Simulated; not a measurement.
# YCl6LiRb2, PBEsol: a self-consistent calculation at fixed positions

Program: an electronic-structure code (development build), plane waves with its own PAW datasets. The cell is a known structure type with other elements put in, then strained and with its atoms displaced. It was generated, and needn't be a real material.

## Input

Lengths are in Å, energies in eV and positions fractional. Keys for the starting density, mixing and convergence are left out.

```yaml
crystal:
  lattice:
    - [0.119179, 5.004045, 5.214819]
    - [5.360041, 0.016703, 5.317296]
    - [5.346972, 5.093452, 0.029772]
  atoms:
    - { symbol: "Y", position: [0.986661, 0.02227, 0.002451] }
    - { symbol: Cl, position: [0.737912, 0.255064, 0.244291] }
    - { symbol: Cl, position: [0.221567, 0.773633, 0.252275] }
    - { symbol: Cl, position: [0.267323, 0.754547, 0.72977] }
    - { symbol: Cl, position: [0.739845, 0.245284, 0.772607] }
    - { symbol: Cl, position: [0.247231, 0.217301, 0.760626] }
    - { symbol: Cl, position: [0.789988, 0.735709, 0.225621] }
    - { symbol: Li, position: [0.49505, 0.519319, 0.501303] }
    - { symbol: Rb, position: [0.267223, 0.247488, 0.24593] }
    - { symbol: Rb, position: [0.737784, 0.733885, 0.759318] }
kpoints:
  mp_grid: { grid: [3, 3, 3], shift: [0.5, 0.5, 0.0] }
magnetization:
  spin_polarized: false
scf:
  occupations: { method: fermi_dirac }
  lower_state_search: "off"
hamiltonian:
  pseudopotentials: { kind: paw }
  xc: pbesol
basis:
  ecutwfc: 420
```

## Result

- Free energy: -16817.2793 eV per cell, -1681.7279 eV per atom (its zero depends on the PAW datasets)
- Energy extrapolated to zero smearing: -16817.2793 eV per cell
- Valence electrons: 74
- k-points at the start of the run: 14
- Spin: not polarised

Electrons near each atom are the smooth valence density's integral over a sphere (radii in Å: Y 1.40, Cl 1.28, Li 1.40, Rb 1.40). The spheres may overlap, only waves up to 11 Å⁻¹ are summed, and the values aren't ionic charges.

| Atom | Electrons |
|---|---|
| Y 1 | 9.15 |
| Cl 2 | 6.25 |
| Cl 3 | 6.27 |
| Cl 4 | 6.21 |
| Cl 5 | 6.29 |
| Cl 6 | 6.28 |
| Cl 7 | 6.24 |
| Li 8 | 2.49 |
| Rb 9 | 7.43 |
| Rb 10 | 7.43 |

Long-wave Fourier components of the smooth valence density, as its integral over the cell times exp(-iG·r), in electrons:

| h k l | d, Å | Re | Im |
|---|---|---|---|
| 1 1 1 | 6.055 | 9.50 | -0.19 |
| 0 1 0 | 6.030 | 7.33 | -0.81 |
| 0 0 1 | 6.016 | 8.39 | -0.17 |
| 1 0 0 | 5.876 | 6.03 | 0.54 |
| 0 1 1 | 5.292 | 8.12 | -2.15 |
| 1 1 0 | 5.250 | 8.80 | -1.42 |
| 1 0 1 | 5.039 | 8.45 | 0.44 |
| 1 2 1 | 3.775 | 9.83 | -3.74 |
| 1 1 2 | 3.688 | 9.76 | 0.14 |
| 1 0 -1 | 3.681 | 9.92 | 4.80 |
| 0 1 -1 | 3.662 | 9.78 | -2.36 |
| 1 -1 0 | 3.612 | 9.32 | -3.01 |
| 2 1 1 | 3.609 | 9.62 | -0.36 |
| 1 2 2 | 3.211 | 3.20 | -0.88 |

This state isn't known to be the ground state.
